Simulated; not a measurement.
# Se4Rb4V2, PBE +U: a self-consistent calculation at fixed positions

Program: an electronic-structure code (development build), plane waves with its own PAW datasets. The cell is a known structure type with other elements put in, at an estimated volume. It was generated, and needn't be a real material.

## Input

Lengths are in Å, energies in eV and positions fractional. Keys for the starting density, mixing and convergence are left out.

```yaml
crystal:
  lattice:
    - [0.0, 0.0, 6.397535]
    - [7.234957, 0.0, 0.0]
    - [3.617478, 6.677015, -3.198768]
  atoms:
    - { symbol: Se, position: [0.8996, 0.2877, 0.7992] }
    - { symbol: Se, position: [0.1004, 0.7123, 0.2008] }
    - { symbol: Se, position: [0.6004, 0.0869, 0.2008] }
    - { symbol: Se, position: [0.3996, 0.9131, 0.7992] }
    - { symbol: Rb, position: [0.14885, 0.19605, 0.2977] }
    - { symbol: Rb, position: [0.85115, 0.80395, 0.7023] }
    - { symbol: Rb, position: [0.35115, 0.49375, 0.7023] }
    - { symbol: Rb, position: [0.64885, 0.50625, 0.2977] }
    - { symbol: V, position: [0.25, 0.0, 0.0], spin: 2.0 }
    - { symbol: V, position: [0.75, 0.0, 0.0], spin: -2.0 }
kpoints:
  mp_grid: { grid: [3, 3, 3], shift: [0.0, 0.0, 0.0] }
magnetization:
  spin_polarized: true
  magnetic_field: 232.05
scf:
  occupations: { method: fermi_dirac }
hamiltonian:
  pseudopotentials: { kind: paw }
  xc: pbe
  hubbard:
    projectors: all-electron-ortho-atomic
    sites: [{ species: V, l: d, u_eff: 2.25 }]
basis:
  ecutwfc: 420
```

## Result

- Free energy: -40776.0796 eV per cell, -4077.6080 eV per atom (its zero depends on the PAW datasets)
- Energy extrapolated to zero smearing: -40776.0783 eV per cell
- Valence electrons: 126
- k-points at the start of the run: 14 (the crystal's symmetry wasn't imposed)
- Spin: collinear
- Total spin moment of the cell: about 0.0 μB

Electrons near each atom are the smooth valence density's integral over a sphere (radii in Å: Se 1.40, Rb 1.40, V 1.40). The spheres may overlap, only waves up to 11 Å⁻¹ are summed, and the values aren't ionic charges. The spin moments are the program's own, from other spheres that don't overlap.

| Atom | Electrons | Spin moment, μB |
|---|---|---|
| Se 1 | 15.18 | 0.01 |
| Se 2 | 15.18 | -0.01 |
| Se 3 | 15.18 | 0.01 |
| Se 4 | 15.18 | -0.01 |
| Rb 5 | 7.46 | 0.00 |
| Rb 6 | 7.46 | 0.00 |
| Rb 7 | 7.46 | 0.00 |
| Rb 8 | 7.46 | 0.00 |
| V 9 | 12.13 | 2.24 |
| V 10 | 12.13 | -2.24 |

Long-wave Fourier components of the smooth valence density, as its integral over the cell times exp(-iG·r), in electrons:

| h k l | d, Å | Re | Im |
|---|---|---|---|
| 0 0 1 | 6.677 | 32.7 | 0.00 |
| 0 1 0 | 6.361 | 31.6 | 0.00 |
| 0 1 1 | 6.361 | 31.6 | 0.00 |
| 1 -1 -1 | 4.793 | 0.04 | 0.00 |
| 1 1 0 | 4.793 | -0.04 | 0.00 |
| 1 1 -1 | 3.893 | -27.4 | 0.00 |
| 1 -1 -2 | 3.893 | 27.4 | 0.00 |
| 1 -1 0 | 3.893 | -27.4 | 0.00 |
| 1 1 1 | 3.893 | 27.4 | 0.00 |
| 0 1 -1 | 3.791 | 24.3 | 0.00 |
| 0 1 2 | 3.791 | 24.3 | 0.00 |
| 0 2 1 | 3.618 | -23.5 | 0.00 |
| 0 0 2 | 3.338 | -36.0 | 0.00 |
| 2 0 -1 | 3.199 | 46.2 | 0.00 |

This state isn't known to be the ground state.
